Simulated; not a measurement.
# Os4S8, r2SCAN: a self-consistent calculation at fixed positions

Program: an electronic-structure code (development build), plane waves with its own PAW datasets. The cell matches entry 9008419 of the Crystallography Open Database, at 1.028 times its volume per atom.

## Input

Lengths are in Å, energies in eV and positions fractional. Keys for the starting density, mixing and convergence are left out.

```yaml
crystal:
  lattice:
    - [5.670724, 0.0, 0.0]
    - [0.0, 5.670724, 0.0]
    - [0.0, 0.0, 5.670724]
  atoms:
    - { symbol: Os, position: [0.0, 0.0, 0.0] }
    - { symbol: Os, position: [0.5, 0.0, 0.5] }
    - { symbol: Os, position: [0.5, 0.5, 0.0] }
    - { symbol: Os, position: [0.0, 0.5, 0.5] }
    - { symbol: S, position: [0.38616, 0.38616, 0.38616] }
    - { symbol: S, position: [0.11384, 0.61384, 0.88616] }
    - { symbol: S, position: [0.88616, 0.11384, 0.61384] }
    - { symbol: S, position: [0.61384, 0.88616, 0.11384] }
    - { symbol: S, position: [0.61384, 0.61384, 0.61384] }
    - { symbol: S, position: [0.88616, 0.38616, 0.11384] }
    - { symbol: S, position: [0.11384, 0.88616, 0.38616] }
    - { symbol: S, position: [0.38616, 0.11384, 0.88616] }
kpoints:
  mp_grid: { grid: [3, 3, 3], shift: [0.0, 0.0, 0.0] }
magnetization:
  spin_polarized: false
scf:
  occupations: { method: gaussian, width: 0.0577 }
  lower_state_search: "off"
hamiltonian:
  pseudopotentials: { kind: paw }
  xc: r2scan
basis:
  ecutwfc: 500
```

## Result

- Free energy: -52842.9779 eV per cell, -4403.5815 eV per atom (its zero depends on the PAW datasets)
- Energy extrapolated to zero smearing: -52842.9779 eV per cell
- Valence electrons: 112
- k-points at the start of the run: 4
- Spin: not polarised

Electrons near each atom are the smooth valence density's integral over a sphere (radii in Å: Os 1.40, S 1.32). The spheres may overlap, only waves up to 11 Å⁻¹ are summed, and the values aren't ionic charges.

| Atom | Electrons |
|---|---|
| Os 1 | 15.21 |
| Os 2 | 15.21 |
| Os 3 | 15.21 |
| Os 4 | 15.21 |
| S 5 | 5.67 |
| S 6 | 5.67 |
| S 7 | 5.67 |
| S 8 | 5.67 |
| S 9 | 5.67 |
| S 10 | 5.67 |
| S 11 | 5.67 |
| S 12 | 5.67 |

Long-wave Fourier components of the smooth valence density, as its integral over the cell times exp(-iG·r), in electrons:

| h k l | d, Å | Re | Im |
|---|---|---|---|
| 1 1 1 | 3.274 | 29.7 | 0.00 |
| 1 1 -1 | 3.274 | 29.7 | 0.00 |
| 1 -1 1 | 3.274 | 29.7 | 0.00 |
| 1 -1 -1 | 3.274 | 29.7 | 0.00 |
| 0 0 2 | 2.835 | 36.9 | 0.00 |
| 0 2 0 | 2.835 | 36.9 | 0.00 |
| 2 0 0 | 2.835 | 36.9 | 0.00 |
| 0 2 1 | 2.536 | 9.26 | 0.00 |
| 0 2 -1 | 2.536 | -9.26 | 0.00 |
| 1 0 2 | 2.536 | 9.26 | 0.00 |
| 1 0 -2 | 2.536 | -9.26 | 0.00 |
| 2 1 0 | 2.536 | 9.26 | 0.00 |
| 2 -1 0 | 2.536 | -9.26 | 0.00 |
| 1 1 2 | 2.315 | -5.59 | 0.00 |

This state isn't known to be the ground state.
